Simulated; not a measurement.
# PtCs2Cl6, PBE: a self-consistent calculation at fixed positions

Program: an electronic-structure code (development build), plane waves with its own PAW datasets. The cell is strained, with displaced atoms. It was generated, and needn't be a real material.

## Input

Lengths are in Å, energies in eV and positions fractional. Keys for the starting density, mixing and convergence are left out.

```yaml
crystal:
  lattice:
    - [0.166433, 4.959977, 4.988711]
    - [4.968559, 0.063259, 5.091885]
    - [5.167292, 5.261884, -0.135474]
  atoms:
    - { symbol: Pt, position: [0.999467, 0.996588, 0.006332] }
    - { symbol: Cs, position: [0.25536, 0.253772, 0.239905] }
    - { symbol: Cs, position: [0.762926, 0.750757, 0.729792] }
    - { symbol: Cl, position: [0.767826, 0.247164, 0.21389] }
    - { symbol: Cl, position: [0.251859, 0.815207, 0.20164] }
    - { symbol: Cl, position: [0.241438, 0.762303, 0.753757] }
    - { symbol: Cl, position: [0.766274, 0.225742, 0.760414] }
    - { symbol: Cl, position: [0.238187, 0.235498, 0.784638] }
    - { symbol: Cl, position: [0.746979, 0.778151, 0.237597] }
kpoints:
  mp_grid: { grid: [3, 3, 3], shift: [0.5, 0.0, 0.5] }
magnetization:
  spin_polarized: false
scf:
  occupations: { method: cold, width: 0.0189 }
  lower_state_search: "off"
hamiltonian:
  pseudopotentials: { kind: paw }
  xc: pbe
basis:
  ecutwfc: 420
```

## Result

- Free energy: -30352.3665 eV per cell, -3372.4852 eV per atom (its zero depends on the PAW datasets)
- Energy extrapolated to zero smearing: -30352.3665 eV per cell
- Valence electrons: 78
- k-points at the start of the run: 14
- Spin: not polarised

Electrons near each atom are the smooth valence density's integral over a sphere (radii in Å: Pt 1.40, Cs 1.40, Cl 1.28). The spheres may overlap, only waves up to 11 Å⁻¹ are summed, and the values aren't ionic charges.

| Atom | Electrons |
|---|---|
| Pt 1 | 17.00 |
| Cs 2 | 6.71 |
| Cs 3 | 6.70 |
| Cl 4 | 6.26 |
| Cl 5 | 6.26 |
| Cl 6 | 6.19 |
| Cl 7 | 6.18 |
| Cl 8 | 6.18 |
| Cl 9 | 6.19 |

Long-wave Fourier components of the smooth valence density, as the integral over the cell of the density times exp(-iG·r), in electrons:

| h k l | d, Å | Re | Im |
|---|---|---|---|
| 0 0 1 | 6.082 | 20.6 | -0.31 |
| 1 1 1 | 5.874 | 16.3 | -0.11 |
| 0 1 0 | 5.768 | 20.5 | -0.19 |
| 1 0 0 | 5.617 | 17.3 | -0.02 |
| 1 1 0 | 5.104 | 13.6 | -1.45 |
| 1 0 1 | 5.065 | 14.0 | -1.11 |
| 0 1 1 | 4.975 | 13.9 | -3.31 |
| 1 1 2 | 3.685 | 12.0 | -2.59 |
| 0 1 -1 | 3.682 | 13.3 | 0.42 |
| 1 0 -1 | 3.569 | 11.7 | -2.05 |
| 1 2 1 | 3.556 | 11.1 | -0.59 |
| 2 1 1 | 3.514 | 11.4 | 0.93 |
| 1 -1 0 | 3.428 | 11.5 | -0.38 |
| 1 0 2 | 3.157 | 11.6 | -1.36 |

This state isn't known to be the ground state.
